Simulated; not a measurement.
# STh, r2SCAN: a self-consistent calculation at fixed positions

Program: an electronic-structure code (development build), plane waves with its own PAW datasets. The cell is a known structure type with other elements put in, at an estimated volume. It was generated, and needn't be a real material.

## Input

Lengths are in Å, energies in eV and positions fractional. Keys for the starting density, mixing and convergence are left out.

```yaml
crystal:
  lattice:
    - [0.0, 2.83083, 2.83083]
    - [2.83083, 0.0, 2.83083]
    - [2.83083, 2.83083, 0.0]
  atoms:
    - { symbol: S, position: [0.5, 0.5, 0.5] }
    - { symbol: Th, position: [0.0, 0.0, 0.0] }
kpoints:
  mp_grid: { grid: [6, 6, 6], shift: [0.0, 0.0, 0.0] }
magnetization:
  spin_polarized: false
scf:
  occupations: { method: methfessel_paxton, width: 0.2682 }
  lower_state_search: "off"
hamiltonian:
  pseudopotentials: { kind: paw }
  xc: r2scan
basis:
  ecutwfc: 500
```

## Result

- Free energy: -14154.3818 eV per cell, -7077.1909 eV per atom (its zero depends on the PAW datasets)
- Energy extrapolated to zero smearing: -14154.3766 eV per cell
- Valence electrons: 18
- k-points at the start of the run: 16
- Spin: not polarised

Electrons near each atom are the smooth valence density's integral over a sphere (radii in Å: S 1.32, Th 1.40). The spheres may overlap, only waves up to 11 Å⁻¹ are summed, and the values aren't ionic charges.

| Atom | Electrons |
|---|---|
| S 1 | 5.67 |
| Th 2 | 8.64 |

Long-wave Fourier components of the smooth valence density, as its integral over the cell times exp(-iG·r), in electrons:

| h k l | d, Å | Re | Im |
|---|---|---|---|
| 0 0 1 | 3.269 | 1.46 | 0.00 |
| 0 1 0 | 3.269 | 1.46 | 0.00 |
| 1 0 0 | 3.269 | 1.46 | 0.00 |
| 1 1 1 | 3.269 | 1.46 | 0.00 |
| 0 1 1 | 2.831 | 5.71 | 0.00 |
| 1 0 1 | 2.831 | 5.71 | 0.00 |
| 1 1 0 | 2.831 | 5.71 | 0.00 |
| 0 1 -1 | 2.002 | 1.88 | 0.00 |
| 1 0 -1 | 2.002 | 1.88 | 0.00 |
| 1 1 2 | 2.002 | 1.88 | 0.00 |
| 1 2 1 | 2.002 | 1.88 | 0.00 |
| 1 -1 0 | 2.002 | 1.88 | 0.00 |
| 2 1 1 | 2.002 | 1.88 | 0.00 |
| 0 1 2 | 1.707 | 0.05 | 0.00 |

This state isn't known to be the ground state.
